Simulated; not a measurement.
# Sb3NIr, PBEsol: a self-consistent calculation at fixed positions

Program: an electronic-structure code (development build), plane waves with its own PAW datasets. The cell is a known structure type with other elements put in, at an estimated volume. It was generated, and needn't be a real material.

## Input

Lengths are in Å, energies in eV and positions fractional. Keys for the starting density, mixing and convergence are left out.

```yaml
crystal:
  lattice:
    - [4.699647, 0.0, 0.0]
    - [0.0, 4.699647, 0.0]
    - [0.0, 0.0, 4.699647]
  atoms:
    - { symbol: Sb, position: [0.5, 0.5, 0.0] }
    - { symbol: Sb, position: [0.0, 0.5, 0.5] }
    - { symbol: Sb, position: [0.5, 0.0, 0.5] }
    - { symbol: "N", position: [0.5, 0.5, 0.5] }
    - { symbol: Ir, position: [0.0, 0.0, 0.0] }
kpoints:
  mp_grid: { grid: [4, 4, 4], shift: [0.0, 0.0, 0.0] }
magnetization:
  spin_polarized: false
scf:
  occupations: { method: fermi_dirac, width: 0.0114 }
  lower_state_search: "off"
hamiltonian:
  pseudopotentials: { kind: paw }
  xc: pbesol
basis:
  ecutwfc: 420
```

## Result

- Free energy: -31397.5062 eV per cell, -6279.5012 eV per atom (its zero depends on the PAW datasets)
- Energy extrapolated to zero smearing: -31397.5026 eV per cell
- Valence electrons: 67
- k-points at the start of the run: 10
- Spin: not polarised

Electrons near each atom are the smooth valence density's integral over a sphere (radii in Å: Sb 1.40, N 1.02, Ir 1.40). The spheres may overlap, only waves up to 11 Å⁻¹ are summed, and the values aren't ionic charges.

| Atom | Electrons |
|---|---|
| Sb 1 | 12.93 |
| Sb 2 | 12.93 |
| Sb 3 | 12.93 |
| N 4 | 4.83 |
| Ir 5 | 15.48 |

Long-wave Fourier components of the smooth valence density, as its integral over the cell times exp(-iG·r), in electrons:

| h k l | d, Å | Re | Im |
|---|---|---|---|
| 0 0 1 | 4.700 | -2.33 | 0.00 |
| 0 1 0 | 4.700 | -2.33 | 0.00 |
| 1 0 0 | 4.700 | -2.33 | 0.00 |
| 0 1 1 | 3.323 | 4.97 | 0.00 |
| 0 1 -1 | 3.323 | 4.97 | 0.00 |
| 1 0 1 | 3.323 | 4.97 | 0.00 |
| 1 0 -1 | 3.323 | 4.97 | 0.00 |
| 1 1 0 | 3.323 | 4.97 | 0.00 |
| 1 -1 0 | 3.323 | 4.97 | 0.00 |
| 1 1 1 | 2.713 | 29.9 | 0.00 |
| 1 1 -1 | 2.713 | 29.9 | 0.00 |
| 1 -1 1 | 2.713 | 29.9 | 0.00 |
| 1 -1 -1 | 2.713 | 29.9 | 0.00 |
| 0 0 2 | 2.350 | 31.1 | 0.00 |

This state isn't known to be the ground state.
